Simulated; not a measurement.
# Rb2H2F4, PBE: a self-consistent calculation at fixed positions

Program: an electronic-structure code (development build), plane waves with its own PAW datasets. The cell is a known structure type with other elements put in, then strained and with its atoms displaced. It was generated, and needn't be a real material.

## Input

Lengths are in Å, energies in eV and positions fractional. Keys for the starting density, mixing and convergence are left out.

```yaml
crystal:
  lattice:
    - [-2.897646, 2.829645, 3.460942]
    - [2.862372, -2.813186, 3.417869]
    - [2.87994, 2.79548, -3.447239]
  atoms:
    - { symbol: Rb, position: [0.989677, 0.997883, 0.981213] }
    - { symbol: Rb, position: [0.497586, 0.493039, 0.003567] }
    - { symbol: H, position: [0.494109, 0.991833, 0.495399] }
    - { symbol: H, position: [0.000351, 0.493235, 0.498888] }
    - { symbol: F, position: [0.638962, 0.135534, 0.776449] }
    - { symbol: F, position: [0.147274, 0.361112, 0.507728] }
    - { symbol: F, position: [0.347626, 0.845561, 0.208422] }
    - { symbol: F, position: [0.855179, 0.644884, 0.502145] }
kpoints:
  mp_grid: { grid: [4, 4, 5], shift: [0.5, 0.0, 0.0] }
magnetization:
  spin_polarized: false
scf:
  occupations: { method: fermi_dirac }
  lower_state_search: "off"
hamiltonian:
  pseudopotentials: { kind: paw }
  xc: pbe
basis:
  ecutwfc: 420
```

## Result

- Free energy: -9800.2957 eV per cell, -1225.0370 eV per atom (its zero depends on the PAW datasets)
- Energy extrapolated to zero smearing: -9800.2957 eV per cell
- Valence electrons: 48
- k-points at the start of the run: 40
- Spin: not polarised

Electrons near each atom are the smooth valence density's integral over a sphere (radii in Å: Rb 1.40, H 0.66, F 0.96). The spheres may overlap, only waves up to 11 Å⁻¹ are summed, and the values aren't ionic charges.

| Atom | Electrons |
|---|---|
| Rb 1 | 7.91 |
| Rb 2 | 7.91 |
| H 3 | 0.93 |
| H 4 | 0.87 |
| F 5 | 6.87 |
| F 6 | 6.85 |
| F 7 | 6.85 |
| F 8 | 6.86 |

Long-wave Fourier components of the smooth valence density, as the integral over the cell of the density times exp(-iG·r), in electrons:

| h k l | d, Å | Re | Im |
|---|---|---|---|
| 1 0 -1 | 4.430 | 0.31 | -0.79 |
| 0 1 0 | 4.386 | -0.20 | 0.43 |
| 1 0 0 | 4.365 | -0.03 | -0.13 |
| 0 1 -1 | 4.344 | -0.38 | -1.03 |
| 1 -1 0 | 4.031 | 0.72 | 0.39 |
| 0 0 1 | 4.006 | 0.38 | 1.01 |
| 1 1 -1 | 3.439 | 34.6 | 0.94 |
| 1 -1 -1 | 2.871 | 4.31 | -0.27 |
| 1 -1 1 | 2.812 | 3.62 | 0.42 |
| 2 0 -1 | 2.630 | -1.50 | -0.13 |
| 1 1 -2 | 2.614 | -2.35 | -0.54 |
| 1 1 0 | 2.605 | -1.50 | 0.93 |
| 0 2 -1 | 2.603 | -1.75 | -0.72 |
| 2 -1 -1 | 2.411 | -15.0 | -0.20 |

This state isn't known to be the ground state.
